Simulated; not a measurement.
# O4Na4Cu4, a composed functional: a self-consistent calculation at fixed positions

Program: an electronic-structure code (development build), plane waves with its own PAW datasets. The cell is a slab in vacuum. It was generated, and needn't be a real material.

## Input

Lengths are in Å, energies in eV and positions fractional. Keys for the starting density, mixing and convergence are left out.

```yaml
crystal:
  lattice:
    - [6.810807, 0.0, 0.0]
    - [-0.843369, 6.598644, 0.0]
    - [0.0, 0.0, 14.754979]
  atoms:
    - { symbol: O, position: [0.218835, 0.152824, 0.012301] }
    - { symbol: O, position: [0.243002, 0.755214, 0.11175] }
    - { symbol: O, position: [0.071494, 0.608439, 0.283724] }
    - { symbol: O, position: [0.976791, 0.040135, 0.224043] }
    - { symbol: Na, position: [0.310471, 0.053997, 0.143753] }
    - { symbol: Na, position: [0.363639, 0.618139, 0.239662] }
    - { symbol: Na, position: [0.942055, 0.701123, 0.15442] }
    - { symbol: Na, position: [0.889957, 0.137285, 0.072233] }
    - { symbol: Cu, position: [0.261499, 0.437844, 0.069069] }
    - { symbol: Cu, position: [0.555139, 0.752309, 0.056306] }
    - { symbol: Cu, position: [0.97025, 0.366133, 0.250658] }
    - { symbol: Cu, position: [0.676973, 0.044252, 0.270757] }
kpoints:
  mp_grid: { grid: [3, 3, 1], shift: [0.0, 0.5, 0.0] }
magnetization:
  spin_polarized: false
scf:
  occupations: { method: fermi_dirac }
  lower_state_search: "off"
hamiltonian:
  pseudopotentials: { kind: paw }
  xc:
    exchange: { pbe: { weight: 1.0, kappa: 1.163, mu: 0.1262 } }
    correlation: pbe
basis:
  ecutwfc: 420
```

## Result

- Free energy: -34473.0019 eV per cell, -2872.7502 eV per atom (its zero depends on the PAW datasets)
- Energy extrapolated to zero smearing: -34472.8307 eV per cell
- Valence electrons: 136
- k-points at the start of the run: 5
- Spin: not polarised

Electrons near each atom are the smooth valence density's integral over a sphere (radii in Å: O 0.95, Na 1.40, Cu 1.40). The spheres may overlap, only waves up to 11 Å⁻¹ are summed, and the values aren't ionic charges.

| Atom | Electrons |
|---|---|
| O 1 | 5.40 |
| O 2 | 5.46 |
| O 3 | 5.55 |
| O 4 | 5.40 |
| Na 5 | 8.59 |
| Na 6 | 8.44 |
| Na 7 | 8.51 |
| Na 8 | 8.28 |
| Cu 9 | 18.23 |
| Cu 10 | 18.04 |
| Cu 11 | 18.80 |
| Cu 12 | 18.04 |

Long-wave Fourier components of the smooth valence density, as its integral over the cell times exp(-iG·r), in electrons:

| h k l | d, Å | Re | Im |
|---|---|---|---|
| 0 0 1 | 14.755 | 61.2 | -94.5 |
| 0 0 2 | 7.378 | -22.3 | -50.3 |
| 1 0 0 | 6.756 | 9.83 | -11.7 |
| 0 1 0 | 6.599 | -1.70 | 0.58 |
| 1 0 1 | 6.143 | -6.62 | -36.6 |
| 1 0 -1 | 6.143 | -7.62 | -5.01 |
| 0 1 1 | 6.024 | -5.59 | 7.13 |
| 0 1 -1 | 6.024 | -1.61 | 7.38 |
| 1 -1 0 | 5.051 | -12.5 | 52.4 |
| 1 0 2 | 4.982 | -43.8 | -18.4 |
| 1 0 -2 | 4.982 | -4.97 | -21.7 |
| 0 1 2 | 4.918 | 6.31 | 13.0 |
| 0 1 -2 | 4.918 | -15.2 | 5.88 |
| 0 0 3 | 4.918 | 7.86 | -0.29 |

This state isn't known to be the ground state.
